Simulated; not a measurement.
# Sm2O2Cl2, PBE: a self-consistent calculation at fixed positions

Program: an electronic-structure code (development build), plane waves with its own PAW datasets. The cell is disordered. It was generated, and needn't be a real material.

## Input

Lengths are in Å, energies in eV and positions fractional. Keys for the starting density, mixing and convergence are left out.

```yaml
crystal:
  lattice:
    - [4.382995, -0.527996, -0.895617]
    - [0.260926, 5.216611, 1.022865]
    - [0.901172, -0.584819, 4.772768]
  atoms:
    - { symbol: Sm, position: [0.601986, 0.193593, 0.923741] }
    - { symbol: Sm, position: [0.154537, 0.490049, 0.361248] }
    - { symbol: O, position: [0.003236, 0.023312, 0.617845] }
    - { symbol: O, position: [0.340941, 0.613301, 0.846978] }
    - { symbol: Cl, position: [0.07691, 0.991654, 0.21443] }
    - { symbol: Cl, position: [0.846606, 0.714857, 0.870804] }
kpoints:
  mp_grid: { grid: [4, 4, 4], shift: [0.0, 0.5, 0.0] }
magnetization:
  spin_polarized: false
scf:
  occupations: { method: fermi_dirac }
  lower_state_search: "off"
hamiltonian:
  pseudopotentials: { kind: paw }
  xc: pbe
basis:
  ecutwfc: 420
```

## Result

- Free energy: -19774.4151 eV per cell, -3295.7358 eV per atom (its zero depends on the PAW datasets)
- Energy extrapolated to zero smearing: -19773.6379 eV per cell
- Valence electrons: 58
- k-points at the start of the run: 32
- Spin: not polarised

Electrons near each atom are the smooth valence density's integral over a sphere (radii in Å: Sm 1.40, O 0.95, Cl 1.28). The spheres may overlap, only waves up to 11 Å⁻¹ are summed, and the values aren't ionic charges.

| Atom | Electrons |
|---|---|
| Sm 1 | 13.66 |
| Sm 2 | 13.65 |
| O 3 | 5.52 |
| O 4 | 5.47 |
| Cl 5 | 6.41 |
| Cl 6 | 6.30 |

Long-wave Fourier components of the smooth valence density, as its integral over the cell times exp(-iG·r), in electrons:

| h k l | d, Å | Re | Im |
|---|---|---|---|
| 0 1 0 | 5.276 | -2.65 | -4.09 |
| 0 0 1 | 4.877 | 7.07 | 3.16 |
| 1 0 0 | 4.479 | 7.13 | -5.46 |
| 0 1 1 | 3.732 | 3.14 | 2.05 |
| 1 -1 0 | 3.608 | -2.84 | 3.34 |
| 0 1 -1 | 3.447 | 5.03 | -7.18 |
| 1 0 1 | 3.312 | -22.2 | 1.30 |
| 1 0 -1 | 3.286 | -3.46 | 17.9 |
| 1 1 0 | 3.249 | 5.95 | 16.6 |
| 1 -1 -1 | 2.970 | -8.72 | -10.3 |
| 1 -1 1 | 2.836 | -1.15 | -7.24 |
| 1 1 1 | 2.775 | 1.90 | 10.7 |
| 1 1 -1 | 2.638 | 4.10 | -1.87 |
| 0 2 0 | 2.638 | 6.58 | -10.2 |

This state isn't known to be the ground state.
